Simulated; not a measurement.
# Mg2Sb2Sr, r2SCAN: a self-consistent calculation at fixed positions

Program: an electronic-structure code (development build), plane waves with its own PAW datasets. The cell is strained, with displaced atoms. It was generated, and needn't be a real material.

## Input

Lengths are in Å, energies in eV and positions fractional. Keys for the starting density, mixing and convergence are left out.

```yaml
crystal:
  lattice:
    - [4.720211, 0.000755, 0.000223]
    - [-2.359452, 4.087613, 0.002192]
    - [0.000371, 0.00443, 7.856224]
  atoms:
    - { symbol: Mg, position: [0.272647, 0.627289, 0.604352] }
    - { symbol: Mg, position: [0.646953, 0.28088, 0.406336] }
    - { symbol: Sb, position: [0.358669, 0.691265, 0.241973] }
    - { symbol: Sb, position: [0.63224, 0.327361, 0.751117] }
    - { symbol: Sr, position: [0.991235, 0.979156, 0.011446] }
kpoints:
  mp_grid: { grid: [5, 5, 3], shift: [0.0, 0.0, 0.0] }
magnetization:
  spin_polarized: false
scf:
  occupations: { method: fermi_dirac }
  lower_state_search: "off"
hamiltonian:
  pseudopotentials: { kind: paw }
  xc: r2scan
basis:
  ecutwfc: 500
```

## Result

- Free energy: -20410.3549 eV per cell, -4082.0710 eV per atom (its zero depends on the PAW datasets)
- Energy extrapolated to zero smearing: -20410.3548 eV per cell
- Valence electrons: 60
- k-points at the start of the run: 38
- Spin: not polarised

Electrons near each atom are the smooth valence density's integral over a sphere (radii in Å: Mg 1.40, Sb 1.40, Sr 1.40). The spheres may overlap, only waves up to 11 Å⁻¹ are summed, and the values aren't ionic charges.

| Atom | Electrons |
|---|---|
| Mg 1 | 8.84 |
| Mg 2 | 8.89 |
| Sb 3 | 13.30 |
| Sb 4 | 13.28 |
| Sr 5 | 8.01 |

Long-wave Fourier components of the smooth valence density, as the integral over the cell of the density times exp(-iG·r), in electrons:

| h k l | d, Å | Re | Im |
|---|---|---|---|
| 0 0 1 | 7.856 | -5.71 | -0.10 |
| 1 0 0 | 4.088 | -14.3 | -1.59 |
| 0 1 0 | 4.088 | -10.1 | -0.71 |
| 1 -1 0 | 4.087 | -13.3 | -0.93 |
| 0 0 2 | 3.928 | -10.8 | -2.17 |
| 0 1 1 | 3.628 | 22.1 | -0.91 |
| 1 0 1 | 3.628 | 2.22 | 1.90 |
| 1 -1 -1 | 3.627 | 1.36 | -1.30 |
| 1 0 -1 | 3.626 | 17.6 | -0.17 |
| 1 -1 1 | 3.625 | 25.0 | 1.12 |
| 0 1 -1 | 3.625 | -0.62 | 6.97 |
| 0 1 2 | 2.834 | 21.4 | 1.93 |
| 1 0 2 | 2.833 | 1.08 | -2.18 |
| 1 -1 -2 | 2.833 | -2.35 | 0.16 |

This state isn't known to be the ground state.
